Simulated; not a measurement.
# Al2H6, r2SCAN: a self-consistent calculation at fixed positions

Program: an electronic-structure code (development build), plane waves with its own PAW datasets. The cell matches entry 1523717 of the Crystallography Open Database, at 1.006 times its volume per atom.

## Input

Lengths are in Å, energies in eV and positions fractional. Keys for the starting density, mixing and convergence are left out.

```yaml
crystal:
  lattice:
    - [4.235071, 0.0, 0.0]
    - [-2.117535, 3.66768, 0.0]
    - [-2.117535, 1.22256, 3.755156]
  atoms:
    - { symbol: Al, position: [0.0, 0.0, 0.0] }
    - { symbol: Al, position: [0.5, 0.5, 0.5] }
    - { symbol: H, position: [0.88, 0.75, 0.75] }
    - { symbol: H, position: [0.25, 0.38, 0.75] }
    - { symbol: H, position: [0.62, 0.12, 0.75] }
    - { symbol: H, position: [0.12, 0.25, 0.25] }
    - { symbol: H, position: [0.75, 0.62, 0.25] }
    - { symbol: H, position: [0.38, 0.88, 0.25] }
kpoints:
  mp_grid: { grid: [5, 5, 5], shift: [0.0, 0.0, 0.5] }
magnetization:
  spin_polarized: false
scf:
  occupations: { method: gaussian, width: 0.2179 }
  lower_state_search: "off"
hamiltonian:
  pseudopotentials: { kind: paw }
  xc: r2scan
basis:
  ecutwfc: 500
```

## Result

- Free energy: -1176.7584 eV per cell, -147.0948 eV per atom (its zero depends on the PAW datasets)
- Energy extrapolated to zero smearing: -1176.7584 eV per cell
- Valence electrons: 12
- k-points at the start of the run: 19
- Spin: not polarised

Electrons near each atom are the smooth valence density's integral over a sphere (radii in Å: Al 1.40, H 0.66). The spheres may overlap, only waves up to 11 Å⁻¹ are summed, and the values aren't ionic charges.

| Atom | Electrons |
|---|---|
| Al 1 | 2.83 |
| Al 2 | 2.83 |
| H 3 | 0.80 |
| H 4 | 0.80 |
| H 5 | 0.80 |
| H 6 | 0.80 |
| H 7 | 0.80 |
| H 8 | 0.80 |

Long-wave Fourier components of the smooth valence density, as its integral over the cell times exp(-iG·r), in electrons:

| h k l | d, Å | Re | Im |
|---|---|---|---|
| 0 1 1 | 3.074 | 1.62 | 0.00 |
| 1 0 -1 | 3.074 | 1.62 | 0.00 |
| 1 -1 0 | 3.074 | 1.62 | 0.00 |
| 0 1 -1 | 2.234 | -0.55 | 0.00 |
| 1 -1 -2 | 2.234 | -0.55 | 0.00 |
| 1 0 1 | 2.234 | -0.55 | 0.00 |
| 1 1 0 | 2.118 | -1.75 | 0.00 |
| 1 -2 -1 | 2.118 | -1.75 | 0.00 |
| 2 -1 -1 | 2.118 | -1.75 | 0.00 |
| 0 0 2 | 1.878 | -3.23 | 0.00 |
| 1 1 1 | 1.845 | -2.35 | 0.00 |
| 1 1 -1 | 1.845 | 2.35 | 0.00 |
| 1 -2 0 | 1.845 | -2.35 | 0.00 |
| 1 -2 -2 | 1.845 | 2.35 | 0.00 |

This state isn't known to be the ground state.
